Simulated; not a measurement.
# Cu4Tm2, r2SCAN: a self-consistent calculation at fixed positions

Program: an electronic-structure code (development build), plane waves with its own PAW datasets. The cell is a known structure type with other elements put in, at an estimated volume. It was generated, and needn't be a real material.

## Input

Lengths are in Å, energies in eV and positions fractional. Keys for the starting density, mixing and convergence are left out.

```yaml
crystal:
  lattice:
    - [-2.13829515, 3.4299144, 3.61856331]
    - [4.27659029, 0.0, 0.0]
    - [2.13829515, 3.4299144, -3.61856331]
  atoms:
    - { symbol: Cu, position: [0.2165, 0.1659, 0.8847], spin: 1.0 }
    - { symbol: Cu, position: [0.6153, 0.1659, 0.2835], spin: -1.0 }
    - { symbol: Cu, position: [0.7835, 0.8341, 0.1153], spin: 1.0 }
    - { symbol: Cu, position: [0.3847, 0.8341, 0.7165], spin: -1.0 }
    - { symbol: Tm, position: [0.7883, 0.5383, 0.7117], spin: 2.0 }
    - { symbol: Tm, position: [0.2117, 0.4617, 0.2883], spin: -2.0 }
kpoints:
  mp_grid: { grid: [4, 5, 4], shift: [0.5, 0.5, 0.5] }
magnetization:
  spin_polarized: true
scf:
  occupations: { method: gaussian, width: 0.1362 }
hamiltonian:
  pseudopotentials: { kind: paw }
  xc: r2scan
basis:
  ecutwfc: 500
```

## Result

- Free energy: -52372.0691 eV per cell, -8728.6782 eV per atom (its zero depends on the PAW datasets)
- Energy extrapolated to zero smearing: -52372.0274 eV per cell
- Valence electrons: 122
- k-points at the start of the run: 40
- Spin: collinear
- Total spin moment of the cell: about 0.0 μB

Electrons near each atom are the smooth valence density's integral over a sphere (radii in Å: Cu 1.40, Tm 1.40). The spheres may overlap, only waves up to 11 Å⁻¹ are summed, and the values aren't ionic charges. The spin moments are the program's own, from other spheres that don't overlap.

| Atom | Electrons | Spin moment, μB |
|---|---|---|
| Cu 1 | 18.72 | 0.00 |
| Cu 2 | 18.72 | 0.00 |
| Cu 3 | 18.72 | 0.00 |
| Cu 4 | 18.72 | 0.00 |
| Tm 5 | 20.78 | 1.60 |
| Tm 6 | 20.78 | -1.61 |

Long-wave Fourier components of the smooth valence density, as its integral over the cell times exp(-iG·r), in electrons:

| h k l | d, Å | Re | Im |
|---|---|---|---|
| 0 0 1 | 4.979 | 9.22 | 0.00 |
| 1 0 0 | 4.979 | -9.22 | 0.00 |
| 0 1 0 | 3.682 | -1.90 | 0.00 |
| 1 -1 -1 | 3.682 | -1.89 | 0.00 |
| 1 0 -1 | 3.619 | -0.29 | 0.00 |
| 1 0 1 | 3.430 | 16.1 | 0.00 |
| 0 1 -1 | 2.562 | 27.7 | 0.00 |
| 1 1 0 | 2.562 | -27.7 | -0.01 |
| 1 -1 -2 | 2.562 | 27.7 | 0.00 |
| 2 -1 -1 | 2.562 | -27.7 | 0.01 |
| 0 1 2 | 2.510 | 48.7 | 0.00 |
| 1 1 1 | 2.510 | 48.7 | 0.00 |
| 1 -1 1 | 2.510 | 48.7 | 0.00 |
| 2 -1 0 | 2.510 | 48.7 | 0.00 |

This state isn't known to be the ground state. An open f shell has many self-consistent states, and a run often ends in a higher one.
